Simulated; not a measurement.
# B6Cr2Th, PBE: a self-consistent calculation at fixed positions

Program: an electronic-structure code (development build), plane waves with its own PAW datasets. The cell is strained, with displaced atoms. It was generated, and needn't be a real material.

## Input

Lengths are in Å, energies in eV and positions fractional. Keys for the starting density, mixing and convergence are left out.

```yaml
crystal:
  lattice:
    - [-1.550381, 3.279768, 4.133068]
    - [3.11544, -0.008518, 0.012255]
    - [1.532603, 3.246398, -4.113484]
  atoms:
    - { symbol: B, position: [0.534156, 0.298595, 0.932452] }
    - { symbol: B, position: [0.067976, 0.320849, 0.455993] }
    - { symbol: B, position: [0.469321, 0.701505, 0.07388] }
    - { symbol: B, position: [0.932143, 0.715122, 0.537799] }
    - { symbol: Cr, position: [0.345504, 0.861021, 0.652274] }
    - { symbol: Cr, position: [0.660422, 0.143649, 0.353743] }
    - { symbol: Th, position: [0.004624, 0.010714, 0.998685] }
    - { symbol: B, position: [0.64499, 0.510254, 0.639649] }
    - { symbol: B, position: [0.356768, 0.498826, 0.354094] }
kpoints:
  mp_grid: { grid: [4, 6, 4], shift: [0.5, 0.0, 0.5] }
magnetization:
  spin_polarized: false
scf:
  occupations: { method: fermi_dirac }
  lower_state_search: "off"
hamiltonian:
  pseudopotentials: { kind: paw }
  xc: pbe
basis:
  ecutwfc: 420
```

## Result

- Free energy: -20929.9291 eV per cell, -2325.5477 eV per atom (its zero depends on the PAW datasets)
- Energy extrapolated to zero smearing: -20929.8701 eV per cell
- Valence electrons: 58
- k-points at the start of the run: 48
- Spin: not polarised

Electrons near each atom are the smooth valence density's integral over a sphere (radii in Å: B 1.15, Cr 1.40, Th 1.40). The spheres may overlap, only waves up to 11 Å⁻¹ are summed, and the values aren't ionic charges.

| Atom | Electrons |
|---|---|
| B 1 | 3.36 |
| B 2 | 3.40 |
| B 3 | 3.41 |
| B 4 | 3.42 |
| Cr 5 | 14.34 |
| Cr 6 | 14.42 |
| Th 7 | 8.80 |
| B 8 | 3.45 |
| B 9 | 3.47 |

Long-wave Fourier components of the smooth valence density, as the integral over the cell of the density times exp(-iG·r), in electrons:

| h k l | d, Å | Re | Im |
|---|---|---|---|
| 1 0 0 | 5.135 | -8.42 | 0.08 |
| 0 0 1 | 5.105 | -9.46 | 0.11 |
| 1 0 -1 | 4.129 | -3.67 | -0.32 |
| 1 0 1 | 3.263 | 17.4 | -0.82 |
| 0 1 0 | 2.922 | 10.8 | -0.23 |
| 1 -1 -1 | 2.907 | 8.30 | 0.14 |
| 1 -1 0 | 2.817 | -12.6 | 0.28 |
| 0 1 1 | 2.805 | -12.7 | 0.38 |
| 2 0 0 | 2.568 | -1.19 | 0.07 |
| 0 0 2 | 2.553 | 0.26 | 0.23 |
| 2 0 -1 | 2.542 | 17.8 | -0.41 |
| 1 0 -2 | 2.531 | 17.3 | 0.18 |
| 0 1 -1 | 2.332 | 6.71 | -0.35 |
| 1 1 0 | 2.331 | 7.23 | -0.24 |

This state isn't known to be the ground state. Spin polarisation was switched off, and a magnetic state may lie much lower.
